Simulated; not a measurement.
# Sb2In2Br2S4, r2SCAN: a self-consistent calculation at fixed positions

Program: an electronic-structure code (development build), plane waves with its own PAW datasets. The cell is a known structure type with other elements put in, at an estimated volume. It was generated, and needn't be a real material.

## Input

Lengths are in Å, energies in eV and positions fractional. Keys for the starting density, mixing and convergence are left out.

```yaml
crystal:
  lattice:
    - [0.0, 3.932459, 0.0]
    - [6.471402, -1.96623, 0.0]
    - [0.187219, 0.0, -9.662776]
  atoms:
    - { symbol: Sb, position: [0.28673, 0.57346, 0.31185] }
    - { symbol: Sb, position: [0.71327, 0.42654, 0.68815] }
    - { symbol: In, position: [0.0, 0.0, 0.0] }
    - { symbol: In, position: [0.0, 0.0, 0.5] }
    - { symbol: Br, position: [0.36487, 0.72974, 0.92411] }
    - { symbol: Br, position: [0.63513, 0.27026, 0.07589] }
    - { symbol: S, position: [0.35424, 0.70848, 0.54971] }
    - { symbol: S, position: [0.64576, 0.29152, 0.45029] }
    - { symbol: S, position: [0.91539, 0.83078, 0.25877] }
    - { symbol: S, position: [0.08461, 0.16922, 0.74123] }
kpoints:
  mp_grid: { grid: [5, 3, 2], shift: [0.0, 0.0, 0.5] }
magnetization:
  spin_polarized: false
scf:
  occupations: { method: fermi_dirac, width: 0.0429 }
  lower_state_search: "off"
hamiltonian:
  pseudopotentials: { kind: paw }
  xc: r2scan
basis:
  ecutwfc: 500
```

## Result

- Free energy: -33435.3685 eV per cell, -3343.5369 eV per atom (its zero depends on the PAW datasets)
- Energy extrapolated to zero smearing: -33435.3475 eV per cell
- Valence electrons: 94
- k-points at the start of the run: 15
- Spin: not polarised

Electrons near each atom are the smooth valence density's integral over a sphere (radii in Å: Sb 1.40, In 1.40, Br 1.40, S 1.32). The spheres may overlap, only waves up to 11 Å⁻¹ are summed, and the values aren't ionic charges.

| Atom | Electrons |
|---|---|
| Sb 1 | 12.94 |
| Sb 2 | 12.94 |
| In 3 | 11.35 |
| In 4 | 11.41 |
| Br 5 | 6.12 |
| Br 6 | 6.12 |
| S 7 | 5.34 |
| S 8 | 5.34 |
| S 9 | 5.35 |
| S 10 | 5.35 |

Long-wave Fourier components of the smooth valence density, as its integral over the cell times exp(-iG·r), in electrons:

| h k l | d, Å | Re | Im |
|---|---|---|---|
| 0 0 1 | 9.663 | -10.3 | 0.00 |
| 0 1 0 | 6.470 | 0.04 | 0.00 |
| 0 1 1 | 5.425 | 19.6 | 0.00 |
| 0 1 -1 | 5.329 | -1.43 | 0.00 |
| 0 0 2 | 4.831 | 7.77 | 0.00 |
| 0 1 2 | 3.908 | 16.0 | 0.00 |
| 0 1 -2 | 3.836 | 35.3 | 0.00 |
| 1 0 0 | 3.763 | 9.57 | 0.00 |
| 1 -1 0 | 3.763 | 9.57 | 0.00 |
| 1 0 1 | 3.513 | -9.47 | 0.00 |
| 1 -1 -1 | 3.513 | -9.47 | 0.00 |
| 1 -1 1 | 3.499 | 11.1 | 0.00 |
| 1 0 -1 | 3.499 | 11.1 | 0.00 |
| 0 2 0 | 3.235 | 12.7 | 0.00 |

This state isn't known to be the ground state.
